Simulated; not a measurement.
# Be2Se2, PBE with spin-orbit coupling: a self-consistent calculation at fixed positions

Program: an electronic-structure code (development build), plane waves with its own PAW datasets. The cell is strained, with displaced atoms. It was generated, and needn't be a real material.

## Input

Lengths are in Å, energies in eV and positions fractional. Keys for the starting density, mixing and convergence are left out.

```yaml
crystal:
  lattice:
    - [-2.556846, -0.062893, 2.581257]
    - [2.598138, 0.01588, 2.62255]
    - [0.078773, 4.983571, -0.047013]
  atoms:
    - { symbol: Be, position: [0.005974, 0.984196, 0.996971] }
    - { symbol: Be, position: [0.498048, 0.492616, 0.503646] }
    - { symbol: Se, position: [0.990847, 0.50042, 0.254344] }
    - { symbol: Se, position: [0.491957, 0.011347, 0.747103] }
kpoints:
  mp_grid: { grid: [5, 5, 4], shift: [0.0, 0.0, 0.5] }
magnetization:
  noncollinear: true
  spin_orbit: true
scf:
  occupations: { method: fermi_dirac }
hamiltonian:
  pseudopotentials: { kind: paw_fr }
  xc: pbe
basis:
  ecutwfc: 420
```

## Result

- Free energy: -11127.0758 eV per cell, -2781.7690 eV per atom (its zero depends on the PAW datasets)
- Energy extrapolated to zero smearing: -11127.0758 eV per cell
- Valence electrons: 36
- k-points at the start of the run: 50
- Spin: spinor wavefunctions, with every site's spin moment under 0.01 μB

Electrons near each atom are the smooth valence density's integral over a sphere (radii in Å: Be 1.31, Se 1.40). The spheres may overlap, only waves up to 11 Å⁻¹ are summed, and the values aren't ionic charges.

| Atom | Electrons |
|---|---|
| Be 1 | 2.17 |
| Be 2 | 2.25 |
| Se 3 | 15.27 |
| Se 4 | 15.30 |

Long-wave Fourier components of the smooth valence density, as its integral over the cell times exp(-iG·r), in electrons:

| h k l | d, Å | Re | Im |
|---|---|---|---|
| 0 0 1 | 4.981 | -0.63 | 0.04 |
| 0 1 0 | 3.691 | -0.04 | -0.80 |
| 1 0 0 | 3.631 | -0.01 | 0.04 |
| 1 0 -1 | 2.985 | -0.17 | 21.8 |
| 0 1 1 | 2.979 | 2.01 | 21.8 |
| 0 1 -1 | 2.953 | 0.37 | -21.5 |
| 1 0 1 | 2.886 | 2.06 | -21.3 |
| 1 1 0 | 2.601 | -19.0 | -0.26 |
| 1 -1 0 | 2.576 | -18.8 | -1.83 |
| 0 0 2 | 2.491 | -18.4 | 0.19 |
| 1 1 -1 | 2.324 | 1.08 | 0.01 |
| 1 -1 -1 | 2.318 | -0.15 | -0.04 |
| 1 1 1 | 2.288 | -0.27 | 0.00 |
| 1 -1 1 | 2.260 | 0.93 | 0.07 |

This state isn't known to be the ground state.
